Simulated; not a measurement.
# Sn2As4Zn2, r2SCAN: a self-consistent calculation at fixed positions

Program: an electronic-structure code (development build), plane waves with its own PAW datasets. The cell is strained, with displaced atoms. It was generated, and needn't be a real material.

## Input

Lengths are in Å, energies in eV and positions fractional. Keys for the starting density, mixing and convergence are left out.

```yaml
crystal:
  lattice:
    - [0.048176, 5.793433, -0.070501]
    - [6.061192, 0.048176, 0.019164]
    - [3.035519, 2.991306, -5.695137]
  atoms:
    - { symbol: Sn, position: [0.492843, 0.544142, 0.001903] }
    - { symbol: Sn, position: [0.194522, 0.734596, 0.514558] }
    - { symbol: As, position: [0.339502, 0.357679, 0.760278] }
    - { symbol: As, position: [0.63928, 0.062332, 0.290067] }
    - { symbol: As, position: [0.889993, 0.911886, 0.714476] }
    - { symbol: As, position: [0.134969, 0.650024, 0.229297] }
    - { symbol: Zn, position: [0.98825, 0.012045, 0.981968] }
    - { symbol: Zn, position: [0.714083, 0.250248, 0.511048] }
kpoints:
  mp_grid: { grid: [4, 4, 3], shift: [0.0, 0.0, 0.5] }
magnetization:
  spin_polarized: false
scf:
  occupations: { method: fermi_dirac, width: 0.1394 }
  lower_state_search: "off"
hamiltonian:
  pseudopotentials: { kind: paw }
  xc: r2scan
basis:
  ecutwfc: 500
```

## Result

- Free energy: -38186.7715 eV per cell, -4773.3464 eV per atom (its zero depends on the PAW datasets)
- Energy extrapolated to zero smearing: -38186.7630 eV per cell
- Valence electrons: 112
- k-points at the start of the run: 26
- Spin: not polarised

Electrons near each atom are the smooth valence density's integral over a sphere (radii in Å: Sn 1.40, As 1.40, Zn 1.40). The spheres may overlap, only waves up to 11 Å⁻¹ are summed, and the values aren't ionic charges.

| Atom | Electrons |
|---|---|
| Sn 1 | 12.32 |
| Sn 2 | 12.51 |
| As 3 | 14.17 |
| As 4 | 14.08 |
| As 5 | 14.40 |
| As 6 | 14.41 |
| Zn 7 | 11.44 |
| Zn 8 | 11.29 |

Long-wave Fourier components of the smooth valence density, as the integral over the cell of the density times exp(-iG·r), in electrons:

| h k l | d, Å | Re | Im |
|---|---|---|---|
| 0 0 1 | 5.668 | -3.62 | 2.96 |
| 0 1 0 | 5.360 | 5.73 | 5.36 |
| 0 1 1 | 5.330 | 2.52 | 1.74 |
| 1 0 1 | 5.210 | 1.20 | -1.72 |
| 1 0 0 | 5.107 | 3.97 | -2.59 |
| 1 1 1 | 4.222 | 0.83 | -8.82 |
| 1 -1 0 | 4.153 | 1.15 | 7.36 |
| 1 1 2 | 3.408 | 36.9 | -40.4 |
| 1 -1 1 | 3.386 | 35.3 | 47.6 |
| 1 1 0 | 3.365 | 33.4 | 45.2 |
| 1 -1 -1 | 3.315 | 32.1 | -33.8 |
| 0 1 -1 | 3.216 | -11.6 | 2.34 |
| 1 0 2 | 3.201 | -4.04 | -3.19 |
| 0 1 2 | 3.197 | 3.49 | 3.62 |

This state isn't known to be the ground state.
